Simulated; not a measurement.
# Eu4S8Ge2, PBE +U: a self-consistent calculation at fixed positions

Program: an electronic-structure code (development build), plane waves with its own PAW datasets. The cell is a known structure type with other elements put in, then strained and with its atoms displaced. It was generated, and needn't be a real material.

## Input

Lengths are in Å, energies in eV and positions fractional. Keys for the starting density, mixing and convergence are left out.

```yaml
crystal:
  lattice:
    - [6.586116, 0.031279, -0.064329]
    - [0.031687, 6.661278, -0.009119]
    - [-2.544406, -0.022053, 7.524832]
  atoms:
    - { symbol: Eu, position: [0.71906, 0.232856, 0.054365], spin: 7.0 }
    - { symbol: Eu, position: [0.26925, 0.720771, 0.940001], spin: -7.0 }
    - { symbol: Eu, position: [0.771028, 0.205405, 0.560477], spin: 7.0 }
    - { symbol: Eu, position: [0.242951, 0.730787, 0.438778], spin: -7.0 }
    - { symbol: S, position: [0.065759, 0.281891, 0.376858] }
    - { symbol: S, position: [0.927841, 0.78733, 0.617972] }
    - { symbol: S, position: [0.093518, 0.285399, 0.91821] }
    - { symbol: S, position: [0.904814, 0.780024, 0.095282] }
    - { symbol: S, position: [0.498775, 0.507419, 0.245644] }
    - { symbol: S, position: [0.486094, 0.002583, 0.743754] }
    - { symbol: Ge, position: [0.261963, 0.26223, 0.202394] }
    - { symbol: Ge, position: [0.72402, 0.746976, 0.802716] }
    - { symbol: S, position: [0.48765, 0.975001, 0.269634] }
    - { symbol: S, position: [0.510794, 0.491757, 0.753416] }
kpoints:
  mp_grid: { grid: [3, 3, 3], shift: [0.0, 0.0, 0.0] }
magnetization:
  spin_polarized: true
scf:
  occupations: { method: gaussian, width: 0.2467 }
hamiltonian:
  pseudopotentials: { kind: paw }
  xc: pbe
  hubbard:
    sites: [{ species: Eu, l: f, u_eff: 4.38 }]
    projectors: all-electron-ortho-atomic
basis:
  ecutwfc: 420
```

## Result

- Free energy: -50890.1708 eV per cell, -3635.0122 eV per atom (its zero depends on the PAW datasets)
- Energy extrapolated to zero smearing: -50890.1707 eV per cell
- Valence electrons: 144
- k-points at the start of the run: 14
- Spin: collinear
- Total spin moment of the cell: about 0.0 μB

Electrons near each atom are the smooth valence density's integral over a sphere (radii in Å: Eu 1.40, S 1.32, Ge 1.40). The spheres may overlap, only waves up to 11 Å⁻¹ are summed, and the values aren't ionic charges. The spin moments are the program's own, from other spheres that don't overlap.

| Atom | Electrons | Spin moment, μB |
|---|---|---|
| Eu 1 | 14.87 | 6.83 |
| Eu 2 | 14.88 | -6.81 |
| Eu 3 | 14.84 | 6.85 |
| Eu 4 | 14.84 | -6.86 |
| S 5 | 5.43 | -0.01 |
| S 6 | 5.37 | 0.00 |
| S 7 | 5.42 | -0.01 |
| S 8 | 5.35 | 0.00 |
| S 9 | 5.44 | 0.00 |
| S 10 | 5.41 | 0.00 |
| Ge 11 | 13.42 | 0.00 |
| Ge 12 | 13.37 | 0.00 |
| S 13 | 5.36 | 0.00 |
| S 14 | 5.46 | 0.00 |

Long-wave Fourier components of the smooth valence density, as its integral over the cell times exp(-iG·r), in electrons:

| h k l | d, Å | Re | Im |
|---|---|---|---|
| 0 0 1 | 7.500 | 9.02 | -0.19 |
| 0 1 0 | 6.661 | -0.03 | 1.07 |
| 1 0 0 | 6.218 | -7.58 | -0.73 |
| 1 0 -1 | 5.821 | 17.7 | 0.95 |
| 0 1 -1 | 4.987 | 17.7 | -2.40 |
| 0 1 1 | 4.974 | -26.7 | 1.12 |
| 1 1 0 | 4.564 | 19.8 | 8.46 |
| 1 -1 0 | 4.527 | -18.6 | 12.0 |
| 1 1 -1 | 4.404 | -9.95 | -0.47 |
| 1 -1 -1 | 4.362 | 10.2 | -2.37 |
| 1 0 1 | 4.160 | -27.3 | -0.41 |
| 1 0 -2 | 3.815 | -7.09 | 2.71 |
| 0 0 2 | 3.750 | 6.11 | 1.54 |
| 1 1 1 | 3.535 | -4.60 | 1.62 |

This state isn't known to be the ground state.
